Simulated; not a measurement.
# Ag8Ba4, PBE: a self-consistent calculation at fixed positions

Program: an electronic-structure code (development build), plane waves with its own PAW datasets. The cell is a slab in vacuum. It was generated, and needn't be a real material.

## Input

Lengths are in Å, energies in eV and positions fractional. Keys for the starting density, mixing and convergence are left out.

```yaml
crystal:
  lattice:
    - [6.43448, 0.0, 0.0]
    - [-1.198907, -6.347547, 0.0]
    - [0.0, 0.0, 24.60437572]
  atoms:
    - { symbol: Ag, position: [0.625391, 0.44247, 0.47602218] }
    - { symbol: Ag, position: [0.428464, 0.653498, 0.654533] }
    - { symbol: Ag, position: [0.056888, 0.874733, 0.46947561] }
    - { symbol: Ag, position: [0.81259, 0.082859, 0.64781718] }
    - { symbol: Ag, position: [0.044754, 0.801599, 0.35932174] }
    - { symbol: Ag, position: [0.799753, 0.055812, 0.52298417] }
    - { symbol: Ag, position: [0.644415, 0.44742, 0.34546701] }
    - { symbol: Ag, position: [0.357267, 0.705752, 0.53762806] }
    - { symbol: Ba, position: [0.141455, 0.350372, 0.41553176] }
    - { symbol: Ba, position: [0.910808, 0.628349, 0.59622669] }
    - { symbol: Ba, position: [0.583906, 0.948023, 0.3993179] }
    - { symbol: Ba, position: [0.298643, 0.204747, 0.58639401] }
kpoints:
  mp_grid: { grid: [3, 3, 1], shift: [0.0, 0.5, 0.0] }
magnetization:
  spin_polarized: false
scf:
  occupations: { method: methfessel_paxton, width: 0.1238 }
  lower_state_search: "off"
hamiltonian:
  pseudopotentials: { kind: paw }
  xc: pbe
efield:
  axis: 3
  dipole_correction: true
  amplitude: 0.167
basis:
  ecutwfc: 420
```

## Result

- Free energy: -84522.2916 eV per cell, -7043.5243 eV per atom (its zero depends on the PAW datasets)
- Energy extrapolated to zero smearing: -84522.2898 eV per cell
- Valence electrons: 192
- k-points at the start of the run: 5
- Spin: not polarised

Electrons near each atom are the smooth valence density's integral over a sphere (radii in Å: Ag 1.40, Ba 1.40). The spheres may overlap, only waves up to 11 Å⁻¹ are summed, and the values aren't ionic charges.

| Atom | Electrons |
|---|---|
| Ag 1 | 17.95 |
| Ag 2 | 17.95 |
| Ag 3 | 18.08 |
| Ag 4 | 17.94 |
| Ag 5 | 17.99 |
| Ag 6 | 18.03 |
| Ag 7 | 17.94 |
| Ag 8 | 17.99 |
| Ba 9 | 7.33 |
| Ba 10 | 7.35 |
| Ba 11 | 7.33 |
| Ba 12 | 7.34 |

Long-wave Fourier components of the smooth valence density, as the integral over the cell of the density times exp(-iG·r), in electrons:

| h k l | d, Å | Re | Im |
|---|---|---|---|
| 0 0 1 | 24.604 | -152 | 1.04 |
| 0 0 2 | 12.302 | 61.6 | -0.79 |
| 0 0 3 | 8.201 | 11.6 | -0.35 |
| 0 1 0 | 6.348 | 1.36 | 27.7 |
| 1 0 0 | 6.323 | -2.11 | 21.1 |
| 0 0 4 | 6.151 | -23.9 | 0.57 |
| 0 1 1 | 6.146 | -3.91 | -10.6 |
| 0 1 -1 | 6.146 | -5.13 | -31.9 |
| 1 0 1 | 6.124 | 2.66 | -25.1 |
| 1 0 -1 | 6.124 | -3.50 | -3.68 |
| 0 1 2 | 5.641 | 9.21 | -4.72 |
| 0 1 -2 | 5.641 | 11.4 | 18.8 |
| 1 0 2 | 5.623 | 1.11 | 14.8 |
| 1 0 -2 | 5.623 | 8.04 | -13.6 |

This state isn't known to be the ground state.
